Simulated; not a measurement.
# Se4BSb, PBE: a self-consistent calculation at fixed positions

Program: an electronic-structure code (development build), plane waves with its own PAW datasets. The cell is a known structure type with other elements put in, then strained and with its atoms displaced. It was generated, and needn't be a real material.

## Input

Lengths are in Å, energies in eV and positions fractional. Keys for the starting density, mixing and convergence are left out.

```yaml
crystal:
  lattice:
    - [0.005836, 5.88863, -0.060191]
    - [6.258403, 0.006225, 0.026272]
    - [3.110914, 2.999249, -5.046077]
  atoms:
    - { symbol: Se, position: [0.437674, 0.321532, 0.740483] }
    - { symbol: Se, position: [0.843345, 0.921395, 0.779147] }
    - { symbol: Se, position: [0.611746, 0.082704, 0.213268] }
    - { symbol: Se, position: [0.160038, 0.673055, 0.252082] }
    - { symbol: B, position: [0.520554, 0.993676, 0.001988] }
    - { symbol: Sb, position: [0.986797, 0.991629, 0.021502] }
kpoints:
  mp_grid: { grid: [4, 4, 4], shift: [0.5, 0.5, 0.5] }
magnetization:
  spin_polarized: false
scf:
  occupations: { method: fermi_dirac }
  lower_state_search: "off"
hamiltonian:
  pseudopotentials: { kind: paw }
  xc: pbe
basis:
  ecutwfc: 420
```

## Result

- Free energy: -28515.4600 eV per cell, -4752.5767 eV per atom (its zero depends on the PAW datasets)
- Energy extrapolated to zero smearing: -28515.4597 eV per cell
- Valence electrons: 82
- k-points at the start of the run: 32
- Spin: not polarised

Electrons near each atom are the smooth valence density's integral over a sphere (radii in Å: Se 1.40, B 1.15, Sb 1.40). The spheres may overlap, only waves up to 11 Å⁻¹ are summed, and the values aren't ionic charges.

| Atom | Electrons |
|---|---|
| Se 1 | 14.95 |
| Se 2 | 15.26 |
| Se 3 | 15.38 |
| Se 4 | 15.02 |
| B 5 | 2.86 |
| Sb 6 | 13.52 |

Long-wave Fourier components of the smooth valence density, as its integral over the cell times exp(-iG·r), in electrons:

| h k l | d, Å | Re | Im |
|---|---|---|---|
| 0 1 0 | 5.334 | 26.1 | 0.20 |
| 0 1 1 | 5.293 | 31.4 | 0.00 |
| 1 0 1 | 5.127 | 0.41 | 1.90 |
| 1 0 0 | 5.036 | 1.46 | 4.69 |
| 0 0 1 | 5.028 | 18.7 | -1.44 |
| 1 1 1 | 4.293 | 5.66 | 4.22 |
| 1 -1 0 | 4.284 | 4.52 | -0.60 |
| 1 -1 1 | 3.295 | 10.3 | 42.4 |
| 1 1 2 | 3.280 | 5.83 | -40.5 |
| 1 1 0 | 3.250 | 11.3 | 44.9 |
| 1 -1 -1 | 3.228 | 3.33 | -36.9 |
| 0 2 1 | 3.129 | -22.6 | -1.14 |
| 0 1 -1 | 2.965 | 4.89 | 1.32 |
| 0 1 2 | 2.945 | -3.48 | -2.08 |

This state isn't known to be the ground state.
